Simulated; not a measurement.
# Os2Si2La, PBE: a self-consistent calculation at fixed positions

Program: an electronic-structure code (development build), plane waves with its own PAW datasets. The cell is strained, with displaced atoms. It was generated, and needn't be a real material.

## Input

Lengths are in Å, energies in eV and positions fractional. Keys for the starting density, mixing and convergence are left out.

```yaml
crystal:
  lattice:
    - [0.065752, 4.227008, 0.044186]
    - [4.108041, 0.065752, -0.011799]
    - [2.101029, 2.09345, -4.96554]
  atoms:
    - { symbol: Os, position: [0.762982, 0.179884, 0.532649] }
    - { symbol: Os, position: [0.238012, 0.743425, 0.504205] }
    - { symbol: Si, position: [0.38016, 0.352271, 0.272568] }
    - { symbol: Si, position: [0.595399, 0.644049, 0.78203] }
    - { symbol: La, position: [0.01601, 0.953243, 0.963371] }
kpoints:
  mp_grid: { grid: [5, 5, 4], shift: [0.0, 0.0, 0.0] }
magnetization:
  spin_polarized: false
scf:
  occupations: { method: fermi_dirac }
  lower_state_search: "off"
hamiltonian:
  pseudopotentials: { kind: paw }
  xc: pbe
basis:
  ecutwfc: 420
```

## Result

- Free energy: -30292.1693 eV per cell, -6058.4339 eV per atom (its zero depends on the PAW datasets)
- Energy extrapolated to zero smearing: -30292.1211 eV per cell
- Valence electrons: 51
- k-points at the start of the run: 51
- Spin: not polarised

Electrons near each atom are the smooth valence density's integral over a sphere (radii in Å: Os 1.40, Si 1.40, La 1.40). The spheres may overlap, only waves up to 11 Å⁻¹ are summed, and the values aren't ionic charges.

| Atom | Electrons |
|---|---|
| Os 1 | 15.24 |
| Os 2 | 15.12 |
| Si 3 | 4.04 |
| Si 4 | 4.31 |
| La 5 | 8.42 |

Long-wave Fourier components of the smooth valence density, as its integral over the cell times exp(-iG·r), in electrons:

| h k l | d, Å | Re | Im |
|---|---|---|---|
| 0 0 1 | 4.981 | -18.3 | 4.68 |
| 1 0 0 | 3.919 | 4.63 | -0.81 |
| 1 0 1 | 3.860 | -0.44 | 1.42 |
| 0 1 1 | 3.805 | -0.46 | 3.07 |
| 0 1 0 | 3.788 | 7.59 | 2.71 |
| 1 1 1 | 2.992 | -12.2 | -0.78 |
| 1 -1 0 | 2.899 | -11.0 | 2.84 |
| 1 0 -1 | 2.638 | 3.99 | -0.79 |
| 0 1 2 | 2.590 | 3.20 | 1.76 |
| 1 0 2 | 2.584 | 7.56 | -0.14 |
| 1 1 0 | 2.577 | 17.5 | 4.17 |
| 0 1 -1 | 2.574 | -0.16 | -1.20 |
| 1 1 2 | 2.553 | 17.5 | 1.81 |
| 1 -1 -1 | 2.526 | 17.0 | -3.42 |

This state isn't known to be the ground state.
